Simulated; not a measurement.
# VTe, r2SCAN +U: a self-consistent calculation at fixed positions

Program: an electronic-structure code (development build), plane waves with its own PAW datasets. The cell is a known structure type with other elements put in, at an estimated volume. It was generated, and needn't be a real material.

## Input

Lengths are in Å, energies in eV and positions fractional. Keys for the starting density, mixing and convergence are left out.

```yaml
crystal:
  lattice:
    - [0.0, 3.14571673, 3.14571673]
    - [3.14571673, 0.0, 3.14571673]
    - [3.14571673, 3.14571673, 0.0]
  atoms:
    - { symbol: V, position: [0.0, 0.0, 0.0], spin: 3.0 }
    - { symbol: Te, position: [0.25, 0.25, 0.25] }
kpoints:
  mp_grid: { grid: [5, 5, 5], shift: [0.0, 0.0, 0.0] }
magnetization:
  spin_polarized: true
scf:
  occupations: { method: gaussian, width: 0.0454 }
hamiltonian:
  pseudopotentials: { kind: paw }
  xc: r2scan
  hubbard:
    projectors: all-electron-ortho-atomic
    sites: [{ species: V, l: d, u_eff: 5.27 }]
basis:
  ecutwfc: 500
```

## Result

- Free energy: -9910.5300 eV per cell, -4955.2650 eV per atom (its zero depends on the PAW datasets)
- Energy extrapolated to zero smearing: -9910.5300 eV per cell
- Valence electrons: 29
- k-points at the start of the run: 63 (the crystal's symmetry wasn't imposed)
- Spin: collinear
- Total spin moment of the cell: about 3.0 μB

Electrons near each atom are the smooth valence density's integral over a sphere (radii in Å: V 1.40, Te 1.40). The spheres may overlap, only waves up to 11 Å⁻¹ are summed, and the values aren't ionic charges. The spin moments are the program's own, from other spheres that don't overlap.

| Atom | Electrons | Spin moment, μB |
|---|---|---|
| V 1 | 11.75 | 2.65 |
| Te 2 | 14.39 | -0.05 |

Eigenvalues of the Hubbard occupation matrices (spin up; spin down):

- V 1 3d: 0.10 0.10 0.99 0.99 0.99; 0.02 0.02 0.06 0.07 0.07

Long-wave Fourier components of the smooth valence density, as the integral over the cell of the density times exp(-iG·r), in electrons:

| h k l | d, Å | Re | Im |
|---|---|---|---|
| 0 0 1 | 3.632 | 9.28 | -11.0 |
| 0 1 0 | 3.632 | 9.23 | -11.1 |
| 1 0 0 | 3.632 | 9.28 | -11.0 |
| 1 1 1 | 3.632 | 9.28 | 11.0 |
| 0 1 1 | 3.146 | -1.26 | -0.04 |
| 1 0 1 | 3.146 | -1.26 | 0.04 |
| 1 1 0 | 3.146 | -1.26 | -0.04 |
| 0 1 -1 | 2.224 | 13.3 | -0.01 |
| 1 0 -1 | 2.224 | 13.4 | 0.00 |
| 1 1 2 | 2.224 | 13.4 | 0.00 |
| 1 -1 0 | 2.224 | 13.3 | 0.01 |
| 1 2 1 | 2.224 | 13.3 | -0.01 |
| 2 1 1 | 2.224 | 13.4 | 0.00 |
| 1 1 -1 | 1.897 | 5.42 | -5.46 |

This state isn't known to be the ground state.
